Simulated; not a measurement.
# Br7Li2Tb2La, PBE: a self-consistent calculation at fixed positions

Program: an electronic-structure code (development build), plane waves with its own PAW datasets. The cell is a known structure type with other elements put in, at an estimated volume. It was generated, and needn't be a real material.

## Input

Lengths are in Å, energies in eV and positions fractional. Keys for the starting density, mixing and convergence are left out.

```yaml
crystal:
  lattice:
    - [0.0, 5.248295, 0.0]
    - [5.248295, 0.0, 0.0]
    - [2.624148, 2.624148, -12.762384]
  atoms:
    - { symbol: Br, position: [0.288, 0.288, 0.424] }
    - { symbol: Br, position: [0.712, 0.712, 0.576] }
    - { symbol: Br, position: [0.5, 0.5, 0.0] }
    - { symbol: Li, position: [0.75, 0.25, 0.5] }
    - { symbol: Li, position: [0.25, 0.75, 0.5] }
    - { symbol: Br, position: [0.598, 0.098, 0.804] }
    - { symbol: Br, position: [0.098, 0.598, 0.804] }
    - { symbol: Br, position: [0.402, 0.902, 0.196] }
    - { symbol: Br, position: [0.902, 0.402, 0.196] }
    - { symbol: Tb, position: [0.3872, 0.3872, 0.2256] }
    - { symbol: Tb, position: [0.6128, 0.6128, 0.7744] }
    - { symbol: La, position: [0.0, 0.0, 0.0] }
kpoints:
  mp_grid: { grid: [4, 4, 2], shift: [0.5, 0.5, 0.0] }
magnetization:
  spin_polarized: false
scf:
  occupations: { method: fermi_dirac }
  lower_state_search: "off"
hamiltonian:
  pseudopotentials: { kind: paw }
  xc: pbe
basis:
  ecutwfc: 420
```

## Result

- Free energy: -46034.1105 eV per cell, -3836.1759 eV per atom (its zero depends on the PAW datasets)
- Energy extrapolated to zero smearing: -46033.1914 eV per cell
- Valence electrons: 104
- k-points at the start of the run: 12
- Spin: not polarised

Electrons near each atom are the smooth valence density's integral over a sphere (radii in Å: Br 1.40, Li 1.40, Tb 1.40, La 1.40). The spheres may overlap, only waves up to 11 Å⁻¹ are summed, and the values aren't ionic charges.

| Atom | Electrons |
|---|---|
| Br 1 | 6.21 |
| Br 2 | 6.21 |
| Br 3 | 6.14 |
| Li 4 | 2.37 |
| Li 5 | 2.37 |
| Br 6 | 6.23 |
| Br 7 | 6.23 |
| Br 8 | 6.23 |
| Br 9 | 6.23 |
| Tb 10 | 17.24 |
| Tb 11 | 17.24 |
| La 12 | 8.13 |

Long-wave Fourier components of the smooth valence density, as its integral over the cell times exp(-iG·r), in electrons:

| h k l | d, Å | Re | Im |
|---|---|---|---|
| 0 0 1 | 12.762 | 13.9 | 0.00 |
| 0 0 2 | 6.381 | -24.1 | 0.00 |
| 0 1 0 | 5.141 | -24.1 | 0.00 |
| 0 1 1 | 5.141 | -24.1 | 0.00 |
| 1 0 0 | 5.141 | -24.1 | 0.00 |
| 1 0 1 | 5.141 | -24.1 | 0.00 |
| 0 1 2 | 4.467 | 23.5 | 0.00 |
| 0 1 -1 | 4.467 | 23.5 | 0.00 |
| 1 0 2 | 4.467 | 23.5 | 0.00 |
| 1 0 -1 | 4.467 | 23.5 | 0.00 |
| 0 0 3 | 4.254 | -22.9 | 0.00 |
| 1 -1 0 | 3.711 | 24.5 | 0.00 |
| 1 1 1 | 3.711 | 24.5 | 0.00 |
| 0 1 3 | 3.659 | 18.9 | 0.00 |

This state isn't known to be the ground state.
